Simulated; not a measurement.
# RbTaO3, r2SCAN: a self-consistent calculation at fixed positions

Program: an electronic-structure code (development build), plane waves with its own PAW datasets. The cell is a known structure type with other elements put in, at an estimated volume. It was generated, and needn't be a real material.

## Input

Lengths are in Å, energies in eV and positions fractional. Keys for the starting density, mixing and convergence are left out.

```yaml
crystal:
  lattice:
    - [-4.048249, 0.0, 0.0]
    - [0.0, -2.952524, 2.97364]
    - [0.0, 2.952524, 2.97364]
  atoms:
    - { symbol: Rb, position: [0.0, 0.0, 0.0] }
    - { symbol: Ta, position: [0.5, 0.5206, 0.5206] }
    - { symbol: O, position: [0.0, 0.4644, 0.4644] }
    - { symbol: O, position: [0.5, 0.9632, 0.4906] }
    - { symbol: O, position: [0.5, 0.4906, 0.9632] }
kpoints:
  mp_grid: { grid: [5, 4, 4], shift: [0.0, 0.5, 0.5] }
magnetization:
  spin_polarized: false
scf:
  occupations: { method: gaussian, width: 0.0527 }
  lower_state_search: "off"
hamiltonian:
  pseudopotentials: { kind: paw }
  xc: r2scan
basis:
  ecutwfc: 500
```

## Result

- Free energy: -14934.3013 eV per cell, -2986.8603 eV per atom (its zero depends on the PAW datasets)
- Energy extrapolated to zero smearing: -14934.3013 eV per cell
- Valence electrons: 40
- k-points at the start of the run: 18
- Spin: not polarised

Electrons near each atom are the smooth valence density's integral over a sphere (radii in Å: Rb 1.40, Ta 1.40, O 0.95). The spheres may overlap, only waves up to 11 Å⁻¹ are summed, and the values aren't ionic charges.

| Atom | Electrons |
|---|---|
| Rb 1 | 7.55 |
| Ta 2 | 11.70 |
| O 3 | 5.76 |
| O 4 | 5.77 |
| O 5 | 5.77 |

Long-wave Fourier components of the smooth valence density, as the integral over the cell of the density times exp(-iG·r), in electrons:

| h k l | d, Å | Re | Im |
|---|---|---|---|
| 0 0 1 | 4.190 | -7.92 | 0.88 |
| 0 1 0 | 4.190 | -7.92 | 0.88 |
| 1 0 0 | 4.048 | -7.82 | 0.00 |
| 0 1 1 | 2.974 | 5.67 | -2.36 |
| 0 1 -1 | 2.953 | 5.99 | 0.00 |
| 1 0 1 | 2.912 | 5.88 | -2.60 |
| 1 0 -1 | 2.912 | 5.88 | 2.60 |
| 1 1 0 | 2.912 | 5.88 | -2.60 |
| 1 -1 0 | 2.912 | 5.88 | 2.60 |
| 1 1 1 | 2.397 | 8.90 | 5.12 |
| 1 -1 -1 | 2.397 | 8.90 | -5.12 |
| 1 1 -1 | 2.385 | 9.27 | 0.00 |
| 1 -1 1 | 2.385 | 9.27 | 0.00 |
| 0 0 2 | 2.095 | 14.9 | 2.32 |

This state isn't known to be the ground state.
